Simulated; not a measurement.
# Sn2Zr6, PBE: a self-consistent calculation at fixed positions

Program: an electronic-structure code (development build), plane waves with its own PAW datasets. The cell is strained, with displaced atoms. It was generated, and needn't be a real material.

## Input

Lengths are in Å, energies in eV and positions fractional. Keys for the starting density, mixing and convergence are left out.

```yaml
crystal:
  lattice:
    - [5.729345, 0.015165, -0.067111]
    - [0.015165, 5.542362, -0.106821]
    - [-0.067111, -0.106821, 5.638295]
  atoms:
    - { symbol: Sn, position: [0.014187, 0.007072, 0.018406] }
    - { symbol: Sn, position: [0.472368, 0.528604, 0.48607] }
    - { symbol: Zr, position: [0.249957, 0.019121, 0.511074] }
    - { symbol: Zr, position: [0.505842, 0.756911, 0.98465] }
    - { symbol: Zr, position: [0.722899, 0.019636, 0.49292] }
    - { symbol: Zr, position: [0.470221, 0.262884, 0.001755] }
    - { symbol: Zr, position: [0.041162, 0.52532, 0.747614] }
    - { symbol: Zr, position: [0.98887, 0.517097, 0.281939] }
kpoints:
  mp_grid: { grid: [3, 3, 3], shift: [0.5, 0.5, 0.0] }
magnetization:
  spin_polarized: false
scf:
  occupations: { method: fermi_dirac, width: 0.0162 }
  lower_state_search: "off"
hamiltonian:
  pseudopotentials: { kind: paw }
  xc: pbe
basis:
  ecutwfc: 420
```

## Result

- Free energy: -37153.6368 eV per cell, -4644.2046 eV per atom (its zero depends on the PAW datasets)
- Energy extrapolated to zero smearing: -37153.6314 eV per cell
- Valence electrons: 100
- k-points at the start of the run: 14
- Spin: not polarised

Electrons near each atom are the smooth valence density's integral over a sphere (radii in Å: Sn 1.40, Zr 1.40). The spheres may overlap, only waves up to 11 Å⁻¹ are summed, and the values aren't ionic charges.

| Atom | Electrons |
|---|---|
| Sn 1 | 12.41 |
| Sn 2 | 12.49 |
| Zr 3 | 10.16 |
| Zr 4 | 10.15 |
| Zr 5 | 10.08 |
| Zr 6 | 10.15 |
| Zr 7 | 10.17 |
| Zr 8 | 10.13 |

Long-wave Fourier components of the smooth valence density, as its integral over the cell times exp(-iG·r), in electrons:

| h k l | d, Å | Re | Im |
|---|---|---|---|
| 1 0 0 | 5.728 | -1.66 | -6.55 |
| 0 0 1 | 5.634 | -2.11 | -1.13 |
| 0 1 0 | 5.539 | -0.14 | 1.82 |
| 1 0 -1 | 4.065 | 0.69 | 0.70 |
| 0 1 -1 | 4.027 | 6.83 | -0.38 |
| 1 1 0 | 3.991 | 2.20 | 2.12 |
| 1 -1 0 | 3.973 | 4.65 | 2.43 |
| 1 0 1 | 3.970 | 7.11 | -1.29 |
| 0 1 1 | 3.877 | 4.52 | -0.70 |
| 1 1 -1 | 3.326 | 2.35 | 0.22 |
| 1 -1 1 | 3.264 | 3.12 | -4.57 |
| 1 -1 -1 | 3.230 | 6.15 | -0.93 |
| 1 1 1 | 3.192 | 0.01 | -2.62 |
| 2 0 0 | 2.864 | 25.6 | -0.93 |

This state isn't known to be the ground state.
